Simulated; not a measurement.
# Cs2Co2Cl6, PBE: a self-consistent calculation at fixed positions

Program: an electronic-structure code (development build), plane waves with its own PAW datasets. The cell is strained, with displaced atoms. It was generated, and needn't be a real material.

## Input

Lengths are in Å, energies in eV and positions fractional. Keys for the starting density, mixing and convergence are left out.

```yaml
crystal:
  lattice:
    - [7.267686, 0.059142, 0.300295]
    - [-3.582624, 6.251751, -0.072758]
    - [0.251493, 0.074839, 6.032227]
  atoms:
    - { symbol: Cs, position: [0.344635, 0.648533, 0.746107] }
    - { symbol: Cs, position: [0.642622, 0.318991, 0.314872] }
    - { symbol: Co, position: [0.987494, 0.984911, 0.013671] }
    - { symbol: Co, position: [0.009348, 0.009647, 0.505237] }
    - { symbol: Cl, position: [0.142171, 0.855467, 0.263515] }
    - { symbol: Cl, position: [0.311959, 0.147822, 0.747623] }
    - { symbol: Cl, position: [0.184848, 0.323296, 0.22563] }
    - { symbol: Cl, position: [0.871268, 0.160082, 0.759561] }
    - { symbol: Cl, position: [0.724449, 0.88734, 0.242453] }
    - { symbol: Cl, position: [0.800354, 0.691889, 0.725732] }
kpoints:
  mp_grid: { grid: [3, 3, 3], shift: [0.5, 0.0, 0.5] }
magnetization:
  spin_polarized: false
scf:
  occupations: { method: fermi_dirac }
  lower_state_search: "off"
hamiltonian:
  pseudopotentials: { kind: paw }
  xc: pbe
basis:
  ecutwfc: 420
```

## Result

- Free energy: -28080.8222 eV per cell, -2808.0822 eV per atom (its zero depends on the PAW datasets)
- Energy extrapolated to zero smearing: -28080.6435 eV per cell
- Valence electrons: 94
- k-points at the start of the run: 14
- Spin: not polarised

Electrons near each atom are the smooth valence density's integral over a sphere (radii in Å: Cs 1.40, Co 1.39, Cl 1.28). The spheres may overlap, only waves up to 11 Å⁻¹ are summed, and the values aren't ionic charges.

| Atom | Electrons |
|---|---|
| Cs 1 | 6.69 |
| Cs 2 | 6.68 |
| Co 3 | 16.57 |
| Co 4 | 16.50 |
| Cl 5 | 6.25 |
| Cl 6 | 6.21 |
| Cl 7 | 6.20 |
| Cl 8 | 6.23 |
| Cl 9 | 6.33 |
| Cl 10 | 6.22 |

Long-wave Fourier components of the smooth valence density, as its integral over the cell times exp(-iG·r), in electrons:

| h k l | d, Å | Re | Im |
|---|---|---|---|
| 1 0 0 | 6.318 | 32.2 | 0.20 |
| 0 1 0 | 6.279 | 34.6 | -1.24 |
| 1 -1 0 | 6.238 | 38.0 | 0.85 |
| 0 0 1 | 6.015 | -2.77 | -0.24 |
| 1 0 1 | 4.552 | 2.18 | -2.14 |
| 1 -1 1 | 4.464 | -2.36 | 3.81 |
| 0 1 1 | 4.396 | -1.05 | -0.41 |
| 0 1 -1 | 4.293 | 2.59 | 4.72 |
| 1 -1 -1 | 4.207 | 3.89 | 3.26 |
| 1 0 -1 | 4.185 | 0.57 | 1.87 |
| 1 1 0 | 3.648 | 27.2 | 2.90 |
| 2 -1 0 | 3.624 | 26.8 | 2.32 |
| 1 -2 0 | 3.602 | 27.2 | -2.70 |
| 2 -1 1 | 3.224 | -4.47 | 0.10 |

This state isn't known to be the ground state.
